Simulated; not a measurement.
# K2Sb2Mn2, a composed functional: a self-consistent calculation at fixed positions

Program: an electronic-structure code (development build), plane waves with its own PAW datasets. The cell is strained, with displaced atoms. It was generated, and needn't be a real material.

## Input

Lengths are in Å, energies in eV and positions fractional. Keys for the starting density, mixing and convergence are left out.

```yaml
crystal:
  lattice:
    - [4.513087, -0.016581, -0.028245]
    - [-0.016581, 4.553814, -0.04311]
    - [-0.049553, -0.075632, 7.948541]
  atoms:
    - { symbol: K, position: [0.004932, 0.472561, 0.669711] }
    - { symbol: K, position: [0.444561, 0.006423, 0.321425] }
    - { symbol: Sb, position: [0.036669, 0.510866, 0.178639] }
    - { symbol: Sb, position: [0.455911, 0.037513, 0.808023] }
    - { symbol: Mn, position: [0.972361, 0.055062, 0.98656], spin: 4.5 }
    - { symbol: Mn, position: [0.525404, 0.47459, 0.026669], spin: 4.5 }
kpoints:
  mp_grid: { grid: [4, 4, 3], shift: [0, 0, 0] }
magnetization:
  spin_polarized: true
scf:
  occupations: { method: fermi_dirac }
hamiltonian:
  pseudopotentials: { kind: paw }
  xc:
    exchange: pbe
    correlation: pbe
    exx: { coeff: 0.421, omega: 0.179 }
basis:
  ecutwfc: 420
```

## Result

- Free energy: -23860.7024 eV per cell, -3976.7837 eV per atom (its zero depends on the PAW datasets)
- Energy extrapolated to zero smearing: -23860.7024 eV per cell
- Valence electrons: 78
- k-points at the start of the run: 26
- Spin: collinear
- Total spin moment of the cell: about 0.0 μB

Electrons near each atom are the smooth valence density's integral over a sphere (radii in Å: K 1.40, Sb 1.40, Mn 1.40). The spheres may overlap, only waves up to 11 Å⁻¹ are summed, and the values aren't ionic charges. The spin moments are the program's own, from other spheres that don't overlap.

| Atom | Electrons | Spin moment, μB |
|---|---|---|
| K 1 | 7.90 | 0.00 |
| K 2 | 7.90 | 0.01 |
| Sb 3 | 13.49 | -0.01 |
| Sb 4 | 13.39 | 0.01 |
| Mn 5 | 14.13 | -4.35 |
| Mn 6 | 14.17 | 4.32 |

Long-wave Fourier components of the smooth valence density, as its integral over the cell times exp(-iG·r), in electrons:

| h k l | d, Å | Re | Im |
|---|---|---|---|
| 0 0 1 | 7.947 | 31.4 | -0.88 |
| 0 1 0 | 4.553 | -0.80 | -9.59 |
| 1 0 0 | 4.513 | 0.50 | -4.24 |
| 0 1 -1 | 3.983 | -4.91 | -17.7 |
| 0 0 2 | 3.974 | 0.49 | -3.57 |
| 1 0 -1 | 3.946 | 1.55 | 8.64 |
| 0 1 1 | 3.919 | 2.68 | 5.90 |
| 1 0 1 | 3.903 | -0.55 | -3.12 |
| 1 -1 0 | 3.217 | -8.37 | -2.12 |
| 1 1 0 | 3.193 | -7.58 | -1.79 |
| 0 1 -2 | 3.022 | -2.80 | -29.3 |
| 1 0 -2 | 3.001 | 0.14 | 23.0 |
| 1 -1 1 | 2.987 | 18.2 | 1.02 |
| 1 1 -1 | 2.986 | 15.8 | 1.78 |

This state isn't known to be the ground state.
